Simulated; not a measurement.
# Zn4Sb3, a composed functional: a self-consistent calculation at fixed positions

Program: an electronic-structure code (development build), plane waves with its own PAW datasets. The cell is a crystal's, with a point defect. It was generated, and needn't be a real material.

## Input

Lengths are in Å, energies in eV and positions fractional. Keys for the starting density, mixing and convergence are left out.

```yaml
crystal:
  lattice:
    - [6.382683, 0.008455, 0.100505]
    - [0.004901, 3.764572, 0.049893]
    - [0.113539, 0.097247, 7.245929]
  atoms:
    - { symbol: Zn, position: [0.474333, 0.752368, 0.177885] }
    - { symbol: Zn, position: [0.024835, 0.761066, 0.324761] }
    - { symbol: Zn, position: [0.545091, 0.268766, 0.762474] }
    - { symbol: Zn, position: [0.064437, 0.244663, 0.714548] }
    - { symbol: Sb, position: [0.326729, 0.304224, 0.398126] }
    - { symbol: Sb, position: [0.799119, 0.269561, 0.096598] }
    - { symbol: Sb, position: [0.693453, 0.657286, 0.528503] }
kpoints:
  mp_grid: { grid: [2, 3, 2], shift: [0, 0, 0] }
magnetization:
  spin_polarized: false
scf:
  occupations: { method: fermi_dirac }
hamiltonian:
  pseudopotentials: { kind: paw }
  xc: { preset: r2scan0, exx: 0.257 }
basis:
  ecutwfc: 500
```

## Result

The hybrid ran on the mesh above. Its free energy and density were then corrected to a 3×5×3 mesh, by adding the change that an r2SCAN run showed between the two meshes.

- Free energy: -32790.1341 eV per cell, -4684.3049 eV per atom (its zero depends on the PAW datasets)
- Valence electrons: 93
- k-points at the start of the run: 8
- Spin: not polarised

Electrons near each atom are the smooth valence density's integral over a sphere (radii in Å: Zn 1.40, Sb 1.40). The spheres may overlap, only waves up to 11 Å⁻¹ are summed, and the values aren't ionic charges.

| Atom | Electrons |
|---|---|
| Zn 1 | 11.26 |
| Zn 2 | 11.26 |
| Zn 3 | 11.17 |
| Zn 4 | 10.88 |
| Sb 5 | 13.24 |
| Sb 6 | 12.99 |
| Sb 7 | 13.22 |

Long-wave Fourier components of the smooth valence density, as its integral over the cell times exp(-iG·r), in electrons:

| h k l | d, Å | Re | Im |
|---|---|---|---|
| 0 0 1 | 7.241 | -14.7 | -11.3 |
| 1 0 0 | 6.380 | -7.05 | 8.43 |
| 1 0 1 | 4.863 | -4.00 | 7.82 |
| 1 0 -1 | 4.714 | 3.20 | 7.91 |
| 0 1 0 | 3.764 | -10.5 | -11.5 |
| 0 0 2 | 3.621 | -12.6 | -5.63 |
| 0 1 1 | 3.376 | 27.7 | -7.19 |
| 0 1 -1 | 3.304 | -14.7 | -7.53 |
| 1 1 0 | 3.244 | 0.02 | -4.90 |
| 1 -1 0 | 3.239 | 9.32 | -2.52 |
| 1 0 2 | 3.192 | 15.5 | 14.7 |
| 2 0 0 | 3.190 | 9.95 | -3.97 |
| 1 0 -2 | 3.107 | -18.9 | 7.61 |
| 1 1 1 | 3.005 | 20.2 | -10.6 |

This state isn't known to be the ground state.
